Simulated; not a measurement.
# CuO2CaBr2, a composed functional: a self-consistent calculation at fixed positions

Program: an electronic-structure code (development build), plane waves with its own PAW datasets. The cell is a crystal's, with a point defect. It was generated, and needn't be a real material.

## Input

Lengths are in Å, energies in eV and positions fractional. Keys for the starting density, mixing and convergence are left out.

```yaml
crystal:
  lattice:
    - [0.121892, 3.714837, 0.001337]
    - [3.685557, 0.121892, -0.016279]
    - [1.939987, 1.915387, -8.390308]
  atoms:
    - { symbol: Cu, position: [0.993188, 0.007725, 0.994181] }
    - { symbol: O, position: [0.505989, 0.004398, 0.998786] }
    - { symbol: O, position: [0.996731, 0.500695, 0.996382] }
    - { symbol: Ca, position: [0.580419, 0.59419, 0.822061] }
    - { symbol: Br, position: [0.181974, 0.171629, 0.661191] }
    - { symbol: Br, position: [0.824873, 0.831176, 0.334338] }
kpoints:
  mp_grid: { grid: [3, 3, 1], shift: [0, 0, 0] }
magnetization:
  spin_polarized: false
scf:
  occupations: { method: fermi_dirac }
hamiltonian:
  pseudopotentials: { kind: paw }
  xc:
    exchange: pbe
    correlation: pbe
    exx: { coeff: 0.492, omega: 0.292 }
basis:
  ecutwfc: 420
```

## Result

The hybrid ran on the mesh above. Its free energy and density were then corrected to a 5×5×2 mesh, by adding the change that a PBE run showed between the two meshes.

- Free energy: -15148.2578 eV per cell, -2524.7096 eV per atom (its zero depends on the PAW datasets)
- Valence electrons: 55
- k-points at the start of the run: 5
- Spin: not polarised

Electrons near each atom are the smooth valence density's integral over a sphere (radii in Å: Cu 1.40, O 0.95, Ca 1.40, Br 1.40). The spheres may overlap, only waves up to 11 Å⁻¹ are summed, and the values aren't ionic charges.

| Atom | Electrons |
|---|---|
| Cu 1 | 19.61 |
| O 2 | 5.71 |
| O 3 | 5.72 |
| Ca 4 | 8.60 |
| Br 5 | 6.20 |
| Br 6 | 5.71 |

Long-wave Fourier components of the smooth valence density, as its integral over the cell times exp(-iG·r), in electrons:

| h k l | d, Å | Re | Im |
|---|---|---|---|
| 0 0 1 | 8.383 | 27.3 | 8.84 |
| 0 0 2 | 4.191 | 18.2 | 6.79 |
| 1 0 0 | 3.622 | 13.0 | 3.78 |
| 1 0 1 | 3.620 | 14.2 | -1.95 |
| 0 1 1 | 3.601 | 13.6 | -3.46 |
| 0 1 0 | 3.587 | 13.6 | 2.55 |
| 1 0 -1 | 3.092 | 8.88 | 6.20 |
| 1 0 2 | 3.088 | 9.35 | -3.53 |
| 0 1 2 | 3.086 | 8.88 | -5.67 |
| 0 1 -1 | 3.061 | 9.24 | 4.44 |
| 0 0 3 | 2.794 | 21.8 | 0.98 |
| 1 1 1 | 2.703 | 15.0 | 0.56 |
| 1 1 2 | 2.576 | 5.53 | 5.34 |
| 1 1 0 | 2.568 | 5.24 | -4.14 |

This state isn't known to be the ground state.
